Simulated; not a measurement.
# HgNMn3, a composed functional: a self-consistent calculation at fixed positions

Program: an electronic-structure code (development build), plane waves with its own PAW datasets. The cell is a known structure type with other elements put in, then strained and with its atoms displaced. It was generated, and needn't be a real material.

## Input

Lengths are in Å, energies in eV and positions fractional. Keys for the starting density, mixing and convergence are left out.

```yaml
crystal:
  lattice:
    - [3.88558, -0.09755, -0.049343]
    - [-0.09755, 4.110073, 0.046477]
    - [-0.049343, 0.046477, 4.109335]
  atoms:
    - { symbol: Hg, position: [0.950382, 0.977063, 0.001659] }
    - { symbol: "N", position: [0.516782, 0.523734, 0.517109] }
    - { symbol: Mn, position: [0.993087, 0.493436, 0.506448], spin: 4.5 }
    - { symbol: Mn, position: [0.500541, 0.001532, 0.505011], spin: 4.5 }
    - { symbol: Mn, position: [0.529336, 0.52454, 0.011045], spin: 4.5 }
kpoints:
  mp_grid: { grid: [3, 3, 3], shift: [0, 0, 0] }
magnetization:
  spin_polarized: true
scf:
  occupations: { method: fermi_dirac }
hamiltonian:
  pseudopotentials: { kind: paw }
  xc:
    exchange: pbe
    correlation: pbe
    exx: { coeff: 0.472, omega: 0.197 }
basis:
  ecutwfc: 420
```

## Result

The hybrid ran on the mesh above. Its free energy and density were then corrected to a 5×5×5 mesh, by adding the change that a PBE run showed between the two meshes.

- Free energy: -25898.4694 eV per cell, -5179.6939 eV per atom (its zero depends on the PAW datasets)
- Valence electrons: 70
- k-points at the start of the run: 14
- Spin: collinear
- Total spin moment of the cell: about 4.4 μB

Electrons near each atom are the smooth valence density's integral over a sphere (radii in Å: Hg 1.40, N 1.02, Mn 1.40). The spheres may overlap, only waves up to 11 Å⁻¹ are summed, and the values aren't ionic charges. The spin moments are the program's own, from other spheres that don't overlap.

| Atom | Electrons | Spin moment, μB |
|---|---|---|
| Hg 1 | 19.00 | 0.04 |
| N 2 | 5.21 | 0.00 |
| Mn 3 | 14.80 | -3.58 |
| Mn 4 | 14.55 | 3.82 |
| Mn 5 | 14.61 | 3.88 |

Long-wave Fourier components of the smooth valence density, as its integral over the cell times exp(-iG·r), in electrons:

| h k l | d, Å | Re | Im |
|---|---|---|---|
| 0 0 1 | 4.108 | -0.79 | 0.32 |
| 0 1 0 | 4.106 | -0.77 | 4.07 |
| 1 0 0 | 3.881 | -1.32 | 7.76 |
| 0 1 1 | 2.936 | 5.48 | 3.48 |
| 1 -1 0 | 2.891 | 5.20 | 1.79 |
| 0 1 -1 | 2.873 | 5.12 | 3.18 |
| 1 0 -1 | 2.855 | 4.76 | 4.41 |
| 1 0 1 | 2.788 | 4.81 | 4.89 |
| 1 1 0 | 2.755 | 3.18 | 0.31 |
| 1 -1 -1 | 2.402 | 33.6 | 2.40 |
| 1 -1 1 | 2.328 | 32.7 | 0.26 |
| 1 1 -1 | 2.290 | 31.0 | 3.56 |
| 1 1 1 | 2.285 | 30.8 | 1.59 |
| 0 0 2 | 2.054 | 33.4 | -2.83 |

This state isn't known to be the ground state.
